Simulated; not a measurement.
# Pb2Pd2, r2SCAN: a self-consistent calculation at fixed positions

Program: an electronic-structure code (development build), plane waves with its own PAW datasets. The cell is a known structure type with other elements put in, then strained and with its atoms displaced. It was generated, and needn't be a real material.

## Input

Lengths are in Å, energies in eV and positions fractional. Keys for the starting density, mixing and convergence are left out.

```yaml
crystal:
  lattice:
    - [3.323289, -0.016293, -0.037463]
    - [-1.675755, 2.875935, 0.048126]
    - [-1.779178, 1.066298, 9.843119]
  atoms:
    - { symbol: Pb, position: [0.37308, 0.610368, 0.125263] }
    - { symbol: Pb, position: [0.633373, 0.38842, 0.872435] }
    - { symbol: Pd, position: [0.894884, 0.116715, 0.632643] }
    - { symbol: Pd, position: [0.138298, 0.883008, 0.368238] }
kpoints:
  mp_grid: { grid: [6, 6, 2], shift: [0.0, 0.0, 0.5] }
magnetization:
  spin_polarized: false
scf:
  occupations: { method: fermi_dirac, width: 0.0168 }
  lower_state_search: "off"
hamiltonian:
  pseudopotentials: { kind: paw }
  xc: r2scan
basis:
  ecutwfc: 500
```

## Result

- Free energy: -37811.9003 eV per cell, -9452.9751 eV per atom (its zero depends on the PAW datasets)
- Energy extrapolated to zero smearing: -37811.8984 eV per cell
- Valence electrons: 64
- k-points at the start of the run: 36
- Spin: not polarised

Electrons near each atom are the smooth valence density's integral over a sphere (radii in Å: Pb 1.40, Pd 1.40). The spheres may overlap, only waves up to 11 Å⁻¹ are summed, and the values aren't ionic charges.

| Atom | Electrons |
|---|---|
| Pb 1 | 12.09 |
| Pb 2 | 12.09 |
| Pd 3 | 17.00 |
| Pd 4 | 16.99 |

Long-wave Fourier components of the smooth valence density, as the integral over the cell of the density times exp(-iG·r), in electrons:

| h k l | d, Å | Re | Im |
|---|---|---|---|
| 0 0 1 | 9.811 | -5.01 | 0.20 |
| 0 0 2 | 4.906 | -3.16 | 0.01 |
| 0 0 3 | 3.270 | 8.18 | -0.42 |
| 1 -1 -1 | 2.881 | 5.83 | -1.29 |
| 0 1 0 | 2.848 | 5.79 | -0.03 |
| 1 0 0 | 2.847 | 6.40 | -1.49 |
| 0 1 1 | 2.825 | -1.23 | -0.01 |
| 1 -1 0 | 2.817 | 2.39 | -0.19 |
| 1 0 -1 | 2.815 | 1.14 | -0.07 |
| 1 -1 -2 | 2.715 | -34.7 | 2.65 |
| 1 0 1 | 2.660 | -33.9 | 2.41 |
| 0 1 -1 | 2.653 | -33.8 | -0.03 |
| 0 1 2 | 2.599 | -6.87 | 0.22 |
| 1 0 -2 | 2.584 | -6.11 | 1.20 |

This state isn't known to be the ground state.
